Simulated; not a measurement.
# Rh, r2SCAN: a self-consistent calculation at fixed positions

Program: an electronic-structure code (development build), plane waves with its own PAW datasets. The cell is a known structure type with other elements put in, at an estimated volume. It was generated, and needn't be a real material.

## Input

Lengths are in Å, energies in eV and positions fractional. Keys for the starting density, mixing and convergence are left out.

```yaml
crystal:
  lattice:
    - [0.0, 1.864797, 1.864797]
    - [1.864797, 0.0, 1.864797]
    - [1.864797, 1.864797, 0.0]
  atoms:
    - { symbol: Rh, position: [0.0, 0.0, 0.0] }
kpoints:
  mp_grid: { grid: [8, 8, 8], shift: [0.0, 0.0, 0.0] }
magnetization:
  spin_polarized: false
scf:
  occupations: { method: fermi_dirac }
  lower_state_search: "off"
hamiltonian:
  pseudopotentials: { kind: paw }
  xc: r2scan
basis:
  ecutwfc: 500
```

## Result

- Free energy: -6415.2268 eV per cell, -6415.2268 eV per atom (its zero depends on the PAW datasets)
- Energy extrapolated to zero smearing: -6415.2023 eV per cell
- Valence electrons: 17
- k-points at the start of the run: 29
- Spin: not polarised

Electrons near each atom are the smooth valence density's integral over a sphere (radii in Å: Rh 1.40). The spheres may overlap, only waves up to 11 Å⁻¹ are summed, and the values aren't ionic charges.

| Atom | Electrons |
|---|---|
| Rh 1 | 16.64 |

Long-wave Fourier components of the smooth valence density, as its integral over the cell times exp(-iG·r), in electrons:

| h k l | d, Å | Re | Im |
|---|---|---|---|
| 0 1 0 | 2.153 | 7.40 | 0.00 |
| 1 0 0 | 2.153 | 7.40 | 0.00 |
| 0 0 1 | 2.153 | 7.40 | 0.00 |
| 1 1 1 | 2.153 | 7.40 | 0.00 |
| 0 1 1 | 1.865 | 5.93 | 0.00 |
| 1 0 1 | 1.865 | 5.93 | 0.00 |
| 1 1 0 | 1.865 | 5.93 | 0.00 |
| 0 1 -1 | 1.319 | 2.62 | 0.00 |
| 1 0 -1 | 1.319 | 2.62 | 0.00 |
| 1 -1 0 | 1.319 | 2.62 | 0.00 |
| 1 2 1 | 1.319 | 2.62 | 0.00 |
| 2 1 1 | 1.319 | 2.62 | 0.00 |
| 1 1 2 | 1.319 | 2.62 | 0.00 |
| 0 2 1 | 1.125 | 1.43 | 0.00 |

This state isn't known to be the ground state.
